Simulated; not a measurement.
# I6Cs2Pt, r2SCAN: a self-consistent calculation at fixed positions

Program: an electronic-structure code (development build), plane waves with its own PAW datasets. The cell is strained, with displaced atoms. It was generated, and needn't be a real material.

## Input

Lengths are in Å, energies in eV and positions fractional. Keys for the starting density, mixing and convergence are left out.

```yaml
crystal:
  lattice:
    - [-0.00772, 5.585211, 5.586279]
    - [5.583472, -0.007851, 5.58641]
    - [5.581499, 5.583369, -0.005878]
  atoms:
    - { symbol: I, position: [0.744539, 0.218869, 0.251383] }
    - { symbol: I, position: [0.235518, 0.787341, 0.231911] }
    - { symbol: I, position: [0.242286, 0.782364, 0.768447] }
    - { symbol: I, position: [0.760168, 0.210377, 0.776075] }
    - { symbol: I, position: [0.235347, 0.249325, 0.774563] }
    - { symbol: I, position: [0.767999, 0.773113, 0.199924] }
    - { symbol: Cs, position: [0.247827, 0.248954, 0.286755] }
    - { symbol: Cs, position: [0.767573, 0.753312, 0.737777] }
    - { symbol: Pt, position: [0.98981, 0.025314, 0.980125] }
kpoints:
  mp_grid: { grid: [3, 3, 3], shift: [0.0, 0.0, 0.0] }
magnetization:
  spin_polarized: false
scf:
  occupations: { method: fermi_dirac }
  lower_state_search: "off"
hamiltonian:
  pseudopotentials: { kind: paw }
  xc: r2scan
basis:
  ecutwfc: 500
```

## Result

- Free energy: -69084.5249 eV per cell, -7676.0583 eV per atom (its zero depends on the PAW datasets)
- Energy extrapolated to zero smearing: -69084.5227 eV per cell
- Valence electrons: 138
- k-points at the start of the run: 14
- Spin: not polarised

Electrons near each atom are the smooth valence density's integral over a sphere (radii in Å: I 1.40, Cs 1.40, Pt 1.40). The spheres may overlap, only waves up to 11 Å⁻¹ are summed, and the values aren't ionic charges.

| Atom | Electrons |
|---|---|
| I 1 | 15.15 |
| I 2 | 15.11 |
| I 3 | 15.17 |
| I 4 | 15.24 |
| I 5 | 15.14 |
| I 6 | 15.13 |
| Cs 7 | 6.69 |
| Cs 8 | 6.69 |
| Pt 9 | 17.21 |

Long-wave Fourier components of the smooth valence density, as the integral over the cell of the density times exp(-iG·r), in electrons:

| h k l | d, Å | Re | Im |
|---|---|---|---|
| 0 1 0 | 6.456 | 31.2 | -2.61 |
| 1 0 0 | 6.456 | 22.3 | 0.94 |
| 0 0 1 | 6.453 | 26.4 | 2.44 |
| 1 1 1 | 6.444 | 21.8 | 0.10 |
| 1 1 0 | 5.589 | 30.9 | 3.16 |
| 1 0 1 | 5.588 | 31.5 | 6.16 |
| 0 1 1 | 5.586 | 31.9 | 2.12 |
| 1 -1 0 | 3.954 | -1.15 | 2.78 |
| 0 1 -1 | 3.954 | -0.27 | 1.13 |
| 1 0 -1 | 3.953 | -1.17 | -0.06 |
| 2 1 1 | 3.950 | -3.42 | 0.05 |
| 1 2 1 | 3.949 | -1.12 | -0.52 |
| 1 1 2 | 3.947 | -2.92 | 4.81 |
| 1 -1 1 | 3.372 | 8.43 | 4.92 |

This state isn't known to be the ground state.
